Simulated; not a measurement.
# C2Y4, PBE with spin-orbit coupling: a self-consistent calculation at fixed positions

Program: an electronic-structure code (development build), plane waves with its own PAW datasets. The cell is a known structure type with other elements put in, at an estimated volume, with no exact symmetry. It was generated, and needn't be a real material.

## Input

Lengths are in Å, energies in eV and positions fractional. Keys for the starting density, mixing and convergence are left out.

```yaml
crystal:
  lattice:
    - [5.61195799, 3.15941763, -0.12498521]
    - [-1.88138149, 3.17800104, 0.04797283]
    - [-0.13749314, -2.10654235, 6.14940642]
  atoms:
    - { symbol: C, position: [0.990953, 0.976495, 0.013494] }
    - { symbol: C, position: [0.486252, 0.501842, 0.978903] }
    - { symbol: "Y", position: [0.152887, 0.390341, 0.759287] }
    - { symbol: "Y", position: [0.633023, 0.891796, 0.783978] }
    - { symbol: "Y", position: [0.376566, 0.117963, 0.238812] }
    - { symbol: "Y", position: [0.878837, 0.579961, 0.220859] }
kpoints:
  mp_grid: { grid: [3, 5, 3], shift: [0.5, 0.5, 0.0] }
magnetization:
  noncollinear: true
  spin_orbit: true
scf:
  occupations: { method: fermi_dirac }
hamiltonian:
  pseudopotentials: { kind: paw_fr }
  xc: pbe
basis:
  ecutwfc: 420
```

## Result

- Free energy: -15900.7965 eV per cell, -2650.1328 eV per atom (its zero depends on the PAW datasets)
- Energy extrapolated to zero smearing: -15900.7203 eV per cell
- Valence electrons: 52
- k-points at the start of the run: 23
- Spin: spinor wavefunctions, with every site's spin moment under 0.01 μB

Electrons near each atom are the smooth valence density's integral over a sphere (radii in Å: C 1.06, Y 1.40). The spheres may overlap, only waves up to 11 Å⁻¹ are summed, and the values aren't ionic charges.

| Atom | Electrons |
|---|---|
| C 1 | 3.58 |
| C 2 | 3.64 |
| Y 3 | 8.88 |
| Y 4 | 8.91 |
| Y 5 | 8.80 |
| Y 6 | 8.89 |

Long-wave Fourier components of the smooth valence density, as its integral over the cell times exp(-iG·r), in electrons:

| h k l | d, Å | Re | Im |
|---|---|---|---|
| 1 0 0 | 6.299 | -0.77 | -0.89 |
| 0 0 1 | 6.148 | 12.0 | 0.14 |
| 1 0 -1 | 4.944 | -0.82 | 2.85 |
| 1 0 1 | 4.002 | 0.42 | -0.12 |
| 0 1 0 | 3.560 | -0.87 | -0.71 |
| 0 1 -1 | 3.511 | 1.10 | 1.19 |
| 1 -1 0 | 3.205 | 3.38 | 0.32 |
| 2 0 0 | 3.149 | 3.00 | 1.14 |
| 1 1 -1 | 3.126 | 6.03 | 0.52 |
| 2 0 -1 | 3.075 | -16.0 | 3.30 |
| 0 0 2 | 3.074 | -15.4 | 0.43 |
| 1 0 -2 | 3.022 | 0.65 | 3.99 |
| 1 -1 1 | 3.011 | -16.0 | 2.26 |
| 1 1 0 | 3.003 | -15.6 | 1.40 |

This state isn't known to be the ground state.
